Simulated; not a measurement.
# KSmS2, PBE: a self-consistent calculation at fixed positions

Program: an electronic-structure code (development build), plane waves with its own PAW datasets. The cell matches entry 2020010 of the Crystallography Open Database, at 1.027 times its volume per atom.

## Input

Lengths are in Å, energies in eV and positions fractional. Keys for the starting density, mixing and convergence are left out.

```yaml
crystal:
  lattice:
    - [2.076819, 3.597152, 0.0]
    - [-2.076819, 3.597152, 0.0]
    - [0.0, -2.398102, 7.360212]
  atoms:
    - { symbol: K, position: [0.0, 0.0, 0.0] }
    - { symbol: Sm, position: [0.5, 0.5, 0.5] }
    - { symbol: S, position: [0.2352, 0.2352, 0.7056] }
    - { symbol: S, position: [0.7648, 0.7648, 0.2944] }
kpoints:
  mp_grid: { grid: [5, 5, 3], shift: [0.5, 0.5, 0.0] }
magnetization:
  spin_polarized: false
scf:
  occupations: { method: fermi_dirac }
  lower_state_search: "off"
hamiltonian:
  pseudopotentials: { kind: paw }
  xc: pbe
basis:
  ecutwfc: 420
```

## Result

- Free energy: -11589.1835 eV per cell, -2897.2959 eV per atom (its zero depends on the PAW datasets)
- Energy extrapolated to zero smearing: -11588.7885 eV per cell
- Valence electrons: 37
- k-points at the start of the run: 24
- Spin: not polarised

Electrons near each atom are the smooth valence density's integral over a sphere (radii in Å: K 1.40, Sm 1.40, S 1.32). The spheres may overlap, only waves up to 11 Å⁻¹ are summed, and the values aren't ionic charges.

| Atom | Electrons |
|---|---|
| K 1 | 7.84 |
| Sm 2 | 13.62 |
| S 3 | 5.34 |
| S 4 | 5.34 |

Long-wave Fourier components of the smooth valence density, as its integral over the cell times exp(-iG·r), in electrons:

| h k l | d, Å | Re | Im |
|---|---|---|---|
| 0 0 1 | 7.360 | -9.10 | 0.00 |
| 0 0 2 | 3.680 | 10.0 | 0.00 |
| 1 1 -1 | 3.550 | -3.50 | 0.00 |
| 0 1 0 | 3.550 | -3.50 | 0.00 |
| 1 0 0 | 3.550 | -3.50 | 0.00 |
| 1 1 0 | 3.420 | 8.85 | 0.00 |
| 0 1 -1 | 3.420 | 8.85 | 0.00 |
| 1 0 -1 | 3.420 | 8.85 | 0.00 |
| 0 1 1 | 3.014 | 18.8 | 0.00 |
| 1 1 -2 | 3.014 | 18.8 | 0.00 |
| 1 0 1 | 3.014 | 18.8 | 0.00 |
| 1 1 1 | 2.789 | -1.23 | 0.00 |
| 0 1 -2 | 2.789 | -1.23 | 0.00 |
| 1 0 -2 | 2.789 | -1.23 | 0.00 |

This state isn't known to be the ground state.
